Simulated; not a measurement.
# Os3Zr3Si3, PBE: a self-consistent calculation at fixed positions

Program: an electronic-structure code (development build), plane waves with its own PAW datasets. The cell is a known structure type with other elements put in, then strained and with its atoms displaced. It was generated, and needn't be a real material.

## Input

Lengths are in Å, energies in eV and positions fractional. Keys for the starting density, mixing and convergence are left out.

```yaml
crystal:
  lattice:
    - [3.385336, 5.901488, 0.012701]
    - [-3.417169, 5.919867, 0.010945]
    - [0.000965, 0.0075, 3.712802]
  atoms:
    - { symbol: Os, position: [0.242021, 0.803542, 0.954658] }
    - { symbol: Os, position: [0.721757, 0.998157, 0.995437] }
    - { symbol: Os, position: [0.064106, 0.19298, 0.006663] }
    - { symbol: Zr, position: [0.520181, 0.47246, 0.499843] }
    - { symbol: Zr, position: [0.454606, 0.966993, 0.438356] }
    - { symbol: Zr, position: [0.981745, 0.537228, 0.478712] }
    - { symbol: Si, position: [0.985797, 0.040271, 0.544428] }
    - { symbol: Si, position: [0.357166, 0.317311, 0.984729] }
    - { symbol: Si, position: [0.640405, 0.676812, 0.074439] }
kpoints:
  mp_grid: { grid: [3, 3, 5], shift: [0.5, 0.5, 0.0] }
magnetization:
  spin_polarized: false
scf:
  occupations: { method: fermi_dirac }
  lower_state_search: "off"
hamiltonian:
  pseudopotentials: { kind: paw }
  xc: pbe
basis:
  ecutwfc: 420
```

## Result

- Free energy: -48613.2679 eV per cell, -5401.4742 eV per atom (its zero depends on the PAW datasets)
- Energy extrapolated to zero smearing: -48613.1828 eV per cell
- Valence electrons: 96
- k-points at the start of the run: 23
- Spin: not polarised

Electrons near each atom are the smooth valence density's integral over a sphere (radii in Å: Os 1.40, Zr 1.40, Si 1.40). The spheres may overlap, only waves up to 11 Å⁻¹ are summed, and the values aren't ionic charges.

| Atom | Electrons |
|---|---|
| Os 1 | 15.33 |
| Os 2 | 14.99 |
| Os 3 | 15.42 |
| Zr 4 | 10.26 |
| Zr 5 | 10.61 |
| Zr 6 | 10.07 |
| Si 7 | 4.22 |
| Si 8 | 3.89 |
| Si 9 | 4.26 |

Long-wave Fourier components of the smooth valence density, as its integral over the cell times exp(-iG·r), in electrons:

| h k l | d, Å | Re | Im |
|---|---|---|---|
| 1 1 0 | 5.911 | 1.68 | -7.67 |
| 0 1 0 | 5.910 | 13.8 | 2.10 |
| 1 0 0 | 5.882 | 0.60 | -5.74 |
| 0 0 1 | 3.713 | 12.6 | -1.02 |
| 1 2 0 | 3.418 | -6.95 | 6.52 |
| 2 1 0 | 3.402 | -20.7 | -17.7 |
| 1 -1 0 | 3.401 | -6.45 | 9.39 |
| 1 1 1 | 3.150 | 7.76 | 5.39 |
| 0 1 1 | 3.146 | 18.8 | -1.54 |
| 1 0 1 | 3.143 | 12.8 | -1.69 |
| 0 1 -1 | 3.142 | 21.7 | -1.69 |
| 1 1 -1 | 3.138 | 10.9 | -6.83 |
| 1 0 -1 | 3.136 | 8.22 | -5.45 |
| 2 2 0 | 2.955 | 4.51 | -3.80 |

This state isn't known to be the ground state.
